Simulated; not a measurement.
# ReO5YSr2, PBE: a self-consistent calculation at fixed positions

Program: an electronic-structure code (development build), plane waves with its own PAW datasets. The cell is a crystal's, with a point defect. It was generated, and needn't be a real material.

## Input

Lengths are in Å, energies in eV and positions fractional. Keys for the starting density, mixing and convergence are left out.

```yaml
crystal:
  lattice:
    - [-0.019989, 4.175205, 4.226265]
    - [4.160537, 0.004657, 4.201619]
    - [4.190937, 4.180959, -0.025743]
  atoms:
    - { symbol: Re, position: [0.986496, 4.5e-05, 0.021745] }
    - { symbol: O, position: [0.223935, 0.778607, 0.244867] }
    - { symbol: O, position: [0.282077, 0.693569, 0.770571] }
    - { symbol: O, position: [0.758006, 0.259005, 0.728744] }
    - { symbol: O, position: [0.203251, 0.223794, 0.780154] }
    - { symbol: O, position: [0.747737, 0.742575, 0.257445] }
    - { symbol: "Y", position: [0.535648, 0.464887, 0.492481] }
    - { symbol: Sr, position: [0.253561, 0.258035, 0.252624] }
    - { symbol: Sr, position: [0.759484, 0.756342, 0.716577] }
kpoints:
  mp_grid: { grid: [4, 4, 4], shift: [0.5, 0.0, 0.0] }
magnetization:
  spin_polarized: false
scf:
  occupations: { method: fermi_dirac }
  lower_state_search: "off"
hamiltonian:
  pseudopotentials: { kind: paw }
  xc: pbe
basis:
  ecutwfc: 420
```

## Result

- Free energy: -24648.9965 eV per cell, -2738.7774 eV per atom (its zero depends on the PAW datasets)
- Energy extrapolated to zero smearing: -24648.8606 eV per cell
- Valence electrons: 76
- k-points at the start of the run: 32
- Spin: not polarised

Electrons near each atom are the smooth valence density's integral over a sphere (radii in Å: Re 1.40, O 0.95, Y 1.40, Sr 1.40). The spheres may overlap, only waves up to 11 Å⁻¹ are summed, and the values aren't ionic charges.

| Atom | Electrons |
|---|---|
| Re 1 | 13.83 |
| O 2 | 5.68 |
| O 3 | 5.61 |
| O 4 | 5.72 |
| O 5 | 5.70 |
| O 6 | 5.68 |
| Y 7 | 9.52 |
| Sr 8 | 7.97 |
| Sr 9 | 7.97 |

Long-wave Fourier components of the smooth valence density, as its integral over the cell times exp(-iG·r), in electrons:

| h k l | d, Å | Re | Im |
|---|---|---|---|
| 0 0 1 | 4.869 | 2.83 | 3.15 |
| 1 0 0 | 4.860 | 5.55 | -2.22 |
| 1 1 1 | 4.829 | 6.18 | 4.81 |
| 0 1 0 | 4.822 | 3.07 | 3.37 |
| 1 1 0 | 4.227 | 11.2 | -0.47 |
| 0 1 1 | 4.186 | 20.4 | -2.07 |
| 1 0 1 | 4.176 | 10.3 | -5.34 |
| 1 0 -1 | 2.992 | 17.7 | -3.17 |
| 0 1 -1 | 2.971 | 8.71 | 2.68 |
| 2 1 1 | 2.970 | 9.60 | -4.94 |
| 1 1 2 | 2.960 | 17.3 | -0.46 |
| 1 2 1 | 2.956 | 18.1 | -4.20 |
| 1 -1 0 | 2.953 | 17.9 | -0.17 |
| 1 1 -1 | 2.553 | 1.48 | -2.91 |

This state isn't known to be the ground state.
